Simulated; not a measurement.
# Ru4Hf2, PBE +U: a self-consistent calculation at fixed positions

Program: an electronic-structure code (development build), plane waves with its own PAW datasets. The cell is a known structure type with other elements put in, at an estimated volume. It was generated, and needn't be a real material.

## Input

Lengths are in Å, energies in eV and positions fractional. Keys for the starting density, mixing and convergence are left out.

```yaml
crystal:
  lattice:
    - [0.0, 3.63584, 3.63584]
    - [3.63584, 0.0, 3.63584]
    - [3.63584, 3.63584, 0.0]
  atoms:
    - { symbol: Ru, position: [0.625, 0.625, 0.625], spin: 2, spin_axis: [0.70711, 0.70711, 0.0] }
    - { symbol: Ru, position: [0.125, 0.625, 0.625], spin: -2, spin_axis: [0.70711, 0.70711, 0.0] }
    - { symbol: Ru, position: [0.625, 0.625, 0.125], spin: 2, spin_axis: [0.70711, 0.70711, 0.0] }
    - { symbol: Ru, position: [0.625, 0.125, 0.625], spin: -2, spin_axis: [0.70711, 0.70711, 0.0] }
    - { symbol: Hf, position: [0.0, 0.0, 0.0] }
    - { symbol: Hf, position: [0.25, 0.25, 0.25] }
kpoints:
  mp_grid: { grid: [4, 4, 4], shift: [0.0, 0.0, 0.0] }
magnetization:
  noncollinear: true
  spin_orbit: false
scf:
  occupations: { method: cold, width: 0.1649 }
hamiltonian:
  pseudopotentials: { kind: paw }
  xc: pbe
  hubbard:
    sites: [{ species: Ru, l: d, u_eff: 2.05 }]
    projectors: all-electron-ortho-atomic
basis:
  ecutwfc: 420
```

## Result

- Free energy: -54951.3897 eV per cell, -9158.5650 eV per atom (its zero depends on the PAW datasets)
- Energy extrapolated to zero smearing: -54951.3909 eV per cell
- Valence electrons: 116
- k-points at the start of the run: 64 (the crystal's symmetry wasn't imposed)
- Spin: spinor wavefunctions
- Total spin moment of the cell: about (1.2, 1.2, 0.0) μB

Electrons near each atom are the smooth valence density's integral over a sphere (radii in Å: Ru 1.40, Hf 1.40). The spheres may overlap, only waves up to 11 Å⁻¹ are summed, and the values aren't ionic charges. The spin moments are the program's own, under a smooth weight round each atom that overlaps its neighbours', so an atom can show some of a neighbour's spin and they needn't add up to the total.

| Atom | Electrons | Spin moment (x, y, z), μB |
|---|---|---|
| Ru 1 | 15.52 | 0.29, 0.29, 0.00 |
| Ru 2 | 15.52 | 0.29, 0.29, 0.00 |
| Ru 3 | 15.52 | 0.29, 0.29, 0.00 |
| Ru 4 | 15.52 | 0.29, 0.29, 0.00 |
| Hf 5 | 23.96 | -0.03, -0.03, 0.00 |
| Hf 6 | 23.96 | -0.03, -0.03, 0.00 |

Eigenvalues of the Hubbard occupation matrices (spin and orbital together):

- Ru 1 4d: 0.61 0.61 0.72 0.72 0.74 0.74 0.76 0.77 0.83 0.83
- Ru 2 4d: 0.61 0.61 0.72 0.72 0.74 0.74 0.76 0.77 0.83 0.83
- Ru 3 4d: 0.61 0.61 0.72 0.72 0.74 0.74 0.76 0.77 0.83 0.83
- Ru 4 4d: 0.61 0.61 0.72 0.72 0.74 0.74 0.76 0.77 0.83 0.83

Long-wave Fourier components of the smooth valence density, as its integral over the cell times exp(-iG·r), in electrons:

| h k l | d, Å | Re | Im |
|---|---|---|---|
| 0 0 1 | 4.198 | 3.41 | -3.41 |
| 0 1 0 | 4.198 | 3.41 | -3.41 |
| 1 0 0 | 4.198 | 3.41 | -3.41 |
| 1 1 1 | 4.198 | 3.41 | 3.41 |
| 0 1 -1 | 2.571 | 30.9 | 0.00 |
| 1 0 -1 | 2.571 | 30.9 | 0.00 |
| 1 1 2 | 2.571 | 30.9 | 0.00 |
| 1 -1 0 | 2.571 | 30.9 | 0.00 |
| 1 2 1 | 2.571 | 30.9 | 0.00 |
| 2 1 1 | 2.571 | 30.9 | 0.00 |
| 0 1 2 | 2.192 | 22.8 | 22.8 |
| 0 2 1 | 2.192 | 22.8 | 22.8 |
| 1 0 2 | 2.192 | 22.8 | 22.8 |
| 1 1 -1 | 2.192 | 22.8 | -22.8 |

This state isn't known to be the ground state.
